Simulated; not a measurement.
# Rh4Sb4S4, a composed functional: a self-consistent calculation at fixed positions

Program: an electronic-structure code (development build), plane waves with its own PAW datasets. The cell is a known structure type with other elements put in, then strained and with its atoms displaced. It was generated, and needn't be a real material. It carries a charge of -1 e.

## Input

Lengths are in Å, energies in eV and positions fractional. Keys for the starting density, mixing and convergence are left out.

```yaml
crystal:
  lattice:
    - [5.964974, -0.00151, 0.000374]
    - [-0.00151, 5.975767, 0.044478]
    - [0.000374, 0.044478, 5.949695]
  atoms:
    - { symbol: Rh, position: [0.014728, 0.008495, 0.978091] }
    - { symbol: Rh, position: [0.526321, 0.006015, 0.496433] }
    - { symbol: Rh, position: [0.487762, 0.529083, 0.969015] }
    - { symbol: Rh, position: [0.974408, 0.508209, 0.530724] }
    - { symbol: Sb, position: [0.635028, 0.614553, 0.64089] }
    - { symbol: Sb, position: [0.894225, 0.378313, 0.104095] }
    - { symbol: Sb, position: [0.128629, 0.877259, 0.356362] }
    - { symbol: Sb, position: [0.405586, 0.095054, 0.89289] }
    - { symbol: S, position: [0.371422, 0.445997, 0.407613] }
    - { symbol: S, position: [0.136517, 0.617502, 0.912968] }
    - { symbol: S, position: [0.914563, 0.114716, 0.599107] }
    - { symbol: S, position: [0.605677, 0.90965, 0.088332] }
kpoints:
  mp_grid: { grid: [3, 3, 3], shift: [0.0, 0.5, 0.0] }
magnetization:
  spin_polarized: false
scf:
  occupations: { method: fermi_dirac }
  lower_state_search: "off"
hamiltonian:
  pseudopotentials: { kind: paw }
  xc: { exchange: r2scan, correlation: pbesol }
total_charge: -1
basis:
  ecutwfc: 500
```

## Result

- Free energy: -55347.8080 eV per cell, -4612.3173 eV per atom (its zero depends on the PAW datasets)
- Energy extrapolated to zero smearing: -55347.7276 eV per cell
- Valence electrons: 153
- k-points at the start of the run: 14
- Spin: not polarised

Electrons near each atom are the smooth valence density's integral over a sphere (radii in Å: Rh 1.40, Sb 1.40, S 1.32). The spheres may overlap, only waves up to 11 Å⁻¹ are summed, and the values aren't ionic charges.

| Atom | Electrons |
|---|---|
| Rh 1 | 16.79 |
| Rh 2 | 16.49 |
| Rh 3 | 16.94 |
| Rh 4 | 16.79 |
| Sb 5 | 13.97 |
| Sb 6 | 13.41 |
| Sb 7 | 13.40 |
| Sb 8 | 13.86 |
| S 9 | 5.55 |
| S 10 | 5.81 |
| S 11 | 5.64 |
| S 12 | 5.98 |

Long-wave Fourier components of the smooth valence density, as the integral over the cell of the density times exp(-iG·r), in electrons:

| h k l | d, Å | Re | Im |
|---|---|---|---|
| 0 1 0 | 5.975 | 0.68 | 4.46 |
| 1 0 0 | 5.965 | -0.05 | 1.69 |
| 0 0 1 | 5.949 | 4.10 | 7.72 |
| 0 1 1 | 4.248 | 1.97 | -17.0 |
| 1 -1 0 | 4.223 | -4.68 | -10.4 |
| 1 1 0 | 4.220 | 0.21 | -17.5 |
| 1 0 1 | 4.213 | -5.50 | -20.3 |
| 1 0 -1 | 4.212 | 3.70 | 8.39 |
| 0 1 -1 | 4.185 | 2.63 | -6.61 |
| 1 -1 -1 | 3.461 | 23.0 | -7.83 |
| 1 1 1 | 3.460 | 28.1 | -12.6 |
| 1 -1 1 | 3.426 | 22.8 | 14.3 |
| 1 1 -1 | 3.425 | 22.9 | 3.91 |
| 0 2 0 | 2.988 | 50.9 | -7.40 |

This state isn't known to be the ground state.
